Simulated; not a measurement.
# Gd4C4B3, r2SCAN: a self-consistent calculation at fixed positions

Program: an electronic-structure code (development build), plane waves with its own PAW datasets. The cell is a crystal's, with a point defect. It was generated, and needn't be a real material. It carries a charge of -2 e.

## Input

Lengths are in Å, energies in eV and positions fractional. Keys for the starting density, mixing and convergence are left out.

```yaml
crystal:
  lattice:
    - [3.537409, -0.012249, -0.001554]
    - [-0.027343, 3.586642, -0.011294]
    - [-1.361351, -0.711116, 11.550838]
  atoms:
    - { symbol: Gd, position: [0.177264, 0.925005, 0.348833] }
    - { symbol: Gd, position: [0.807385, 0.010626, 0.645069] }
    - { symbol: Gd, position: [0.641762, 0.417889, 0.141669] }
    - { symbol: Gd, position: [0.447315, 0.54534, 0.872298] }
    - { symbol: C, position: [0.115793, 0.896985, 0.116081] }
    - { symbol: C, position: [0.863207, 0.060014, 0.884428] }
    - { symbol: C, position: [0.725984, 0.452075, 0.334836] }
    - { symbol: B, position: [0.30276, 0.552142, 0.672754] }
    - { symbol: C, position: [0.982098, 0.016476, 0.999679] }
    - { symbol: B, position: [0.744316, 0.473839, 0.449266] }
    - { symbol: B, position: [0.264128, 0.507073, 0.544347] }
kpoints:
  mp_grid: { grid: [5, 5, 2], shift: [0.0, 0.5, 0.5] }
magnetization:
  spin_polarized: false
scf:
  occupations: { method: fermi_dirac, width: 0.019 }
  lower_state_search: standard
hamiltonian:
  pseudopotentials: { kind: paw }
  xc: r2scan
total_charge: -2
basis:
  ecutwfc: 500
```

## Result

- Free energy: -38801.8288 eV per cell, -3527.4390 eV per atom (its zero depends on the PAW datasets)
- Energy extrapolated to zero smearing: -38801.8241 eV per cell
- Valence electrons: 99
- k-points at the start of the run: 25
- Spin: not polarised

Electrons near each atom are the smooth valence density's integral over a sphere (radii in Å: Gd 1.40, C 1.06, B 1.15). The spheres may overlap, only waves up to 11 Å⁻¹ are summed, and the values aren't ionic charges.

| Atom | Electrons |
|---|---|
| Gd 1 | 16.19 |
| Gd 2 | 16.17 |
| Gd 3 | 16.31 |
| Gd 4 | 16.32 |
| C 5 | 4.07 |
| C 6 | 4.26 |
| C 7 | 4.40 |
| B 8 | 3.43 |
| C 9 | 4.40 |
| B 10 | 3.64 |
| B 11 | 3.22 |

Long-wave Fourier components of the smooth valence density, as the integral over the cell of the density times exp(-iG·r), in electrons:

| h k l | d, Å | Re | Im |
|---|---|---|---|
| 0 0 1 | 11.548 | 3.05 | -2.29 |
| 0 0 2 | 5.774 | -7.43 | 1.12 |
| 0 0 3 | 3.849 | 5.02 | 3.68 |
| 0 1 0 | 3.579 | 0.10 | 2.09 |
| 1 0 0 | 3.513 | -4.06 | 7.47 |
| 0 1 -1 | 3.483 | -14.6 | -5.18 |
| 1 0 -1 | 3.477 | -6.86 | 6.12 |
| 0 1 1 | 3.357 | -17.3 | -1.74 |
| 1 0 1 | 3.255 | -16.3 | -1.08 |
| 1 0 -2 | 3.172 | -20.0 | 1.71 |
| 0 1 -2 | 3.135 | 8.99 | 2.50 |
| 0 1 2 | 2.957 | -10.5 | -3.67 |
| 0 0 4 | 2.887 | -39.7 | 1.51 |
| 1 0 2 | 2.855 | 22.9 | -3.81 |

This state isn't known to be the ground state. Spin polarisation was switched off, and a magnetic state may lie much lower.
